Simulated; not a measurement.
# ThS, HSE06 with spin-orbit coupling: a self-consistent calculation at fixed positions

Program: an electronic-structure code (development build), plane waves with its own PAW datasets. The cell is a known structure type with other elements put in, at an estimated volume. It was generated, and needn't be a real material.

## Input

Lengths are in Å, energies in eV and positions fractional. Keys for the starting density, mixing and convergence are left out.

```yaml
crystal:
  lattice:
    - [0.0, 2.938493, 2.938493]
    - [2.938493, 0.0, 2.938493]
    - [2.938493, 2.938493, 0.0]
  atoms:
    - { symbol: Th, position: [0.0, 0.0, 0.0] }
    - { symbol: S, position: [0.5, 0.5, 0.5] }
kpoints:
  mp_grid: { grid: [3, 3, 3], shift: [0, 0, 0] }
magnetization:
  noncollinear: true
  spin_orbit: true
scf:
  occupations: { method: cold, width: 0.011 }
hamiltonian:
  pseudopotentials: { kind: paw_fr }
  xc: hse06
basis:
  ecutwfc: 420
```

## Result

The hybrid ran on the mesh above. Its free energy and density were then corrected to a 5×5×5 mesh, by adding the change that a PBE run showed between the two meshes.

- Free energy: -14174.2956 eV per cell, -7087.1478 eV per atom (its zero depends on the PAW datasets)
- Valence electrons: 18
- k-points at the start of the run: 4
- Spin: spinor wavefunctions, with every site's spin moment under 0.01 μB

Electrons near each atom are the smooth valence density's integral over a sphere (radii in Å: Th 1.40, S 1.32). The spheres may overlap, only waves up to 11 Å⁻¹ are summed, and the values aren't ionic charges.

| Atom | Electrons |
|---|---|
| Th 1 | 8.46 |
| S 2 | 5.49 |

Long-wave Fourier components of the smooth valence density, as its integral over the cell times exp(-iG·r), in electrons:

| h k l | d, Å | Re | Im |
|---|---|---|---|
| 0 0 1 | 3.393 | 1.55 | 0.00 |
| 0 1 0 | 3.393 | 1.55 | 0.00 |
| 1 0 0 | 3.393 | 1.55 | 0.00 |
| 1 1 1 | 3.393 | 1.55 | 0.00 |
| 0 1 1 | 2.938 | 6.08 | 0.00 |
| 1 0 1 | 2.938 | 6.08 | 0.00 |
| 1 1 0 | 2.938 | 6.08 | 0.00 |
| 0 1 -1 | 2.078 | 2.24 | 0.00 |
| 1 0 -1 | 2.078 | 2.24 | 0.00 |
| 1 1 2 | 2.078 | 2.24 | 0.00 |
| 1 -1 0 | 2.078 | 2.24 | 0.00 |
| 1 2 1 | 2.078 | 2.24 | 0.00 |
| 2 1 1 | 2.078 | 2.24 | 0.00 |
| 0 1 2 | 1.772 | 0.14 | 0.00 |

A later search on this cell and these settings reached a state 7.3 meV per atom lower, so the state above isn't the ground state.
